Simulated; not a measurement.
# V2Li4H2, revPBE +U: a self-consistent calculation at fixed positions

Program: an electronic-structure code (development build), plane waves with its own PAW datasets. The cell is a known structure type with other elements put in, at an estimated volume. It was generated, and needn't be a real material.

## Input

Lengths are in Å, energies in eV and positions fractional. Keys for the starting density, mixing and convergence are left out.

```yaml
crystal:
  lattice:
    - [4.94693575, 0.0, 0.0]
    - [0.0, 4.43434039, 0.0]
    - [0.0, 0.0, 2.9729354]
  atoms:
    - { symbol: V, position: [0.0, 0.2749, 0.0] }
    - { symbol: V, position: [0.5, 0.7251, 0.5] }
    - { symbol: Li, position: [0.344, 0.4987, 0.0] }
    - { symbol: Li, position: [0.844, 0.5013, 0.5] }
    - { symbol: Li, position: [0.647, 0.9992, 0.0] }
    - { symbol: Li, position: [0.147, 0.0008, 0.5] }
    - { symbol: H, position: [0.5166, 0.1998, 0.0] }
    - { symbol: H, position: [0.0166, 0.8002, 0.5] }
kpoints:
  mp_grid: { grid: [4, 4, 6], shift: [0.0, 0.0, 0.0] }
magnetization:
  spin_polarized: false
scf:
  occupations: { method: fermi_dirac }
  lower_state_search: "off"
hamiltonian:
  pseudopotentials: { kind: paw }
  xc: revpbe
  hubbard:
    projectors: all-electron-ortho-atomic
    sites: [{ species: V, l: d, u_eff: 2.66 }]
basis:
  ecutwfc: 420
```

## Result

- Free energy: -6659.4274 eV per cell, -832.4284 eV per atom (its zero depends on the PAW datasets)
- Energy extrapolated to zero smearing: -6659.3642 eV per cell
- Valence electrons: 40
- k-points at the start of the run: 36
- Spin: not polarised

Electrons near each atom are the smooth valence density's integral over a sphere (radii in Å: V 1.40, Li 1.40, H 0.66). The spheres may overlap, only waves up to 11 Å⁻¹ are summed, and the values aren't ionic charges.

| Atom | Electrons |
|---|---|
| V 1 | 12.46 |
| V 2 | 12.46 |
| Li 3 | 4.96 |
| Li 4 | 4.96 |
| Li 5 | 4.73 |
| Li 6 | 4.73 |
| H 7 | 0.73 |
| H 8 | 0.73 |

Eigenvalues of the Hubbard occupation matrices (for one spin):

- V 1 3d: 0.10 0.20 0.30 0.81 0.86
- V 2 3d: 0.10 0.20 0.30 0.81 0.86

Long-wave Fourier components of the smooth valence density, as its integral over the cell times exp(-iG·r), in electrons:

| h k l | d, Å | Re | Im |
|---|---|---|---|
| 0 1 0 | 4.434 | -2.73 | 0.00 |
| 1 1 0 | 3.302 | 0.12 | -16.4 |
| 1 -1 0 | 3.302 | -0.12 | 16.4 |
| 1 0 1 | 2.548 | 9.28 | 0.09 |
| 1 0 -1 | 2.548 | 9.28 | 0.09 |
| 2 0 0 | 2.474 | 13.3 | -0.40 |
| 0 1 1 | 2.469 | 0.00 | -15.3 |
| 0 1 -1 | 2.469 | 0.00 | -15.3 |
| 0 2 0 | 2.217 | -7.32 | 0.00 |
| 1 1 1 | 2.209 | -2.51 | 5.20 |
| 1 1 -1 | 2.209 | -2.51 | 5.20 |
| 1 -1 1 | 2.209 | -2.51 | 5.20 |
| 1 -1 -1 | 2.209 | -2.51 | 5.20 |
| 2 1 0 | 2.160 | -1.35 | -5.90 |

This state isn't known to be the ground state.
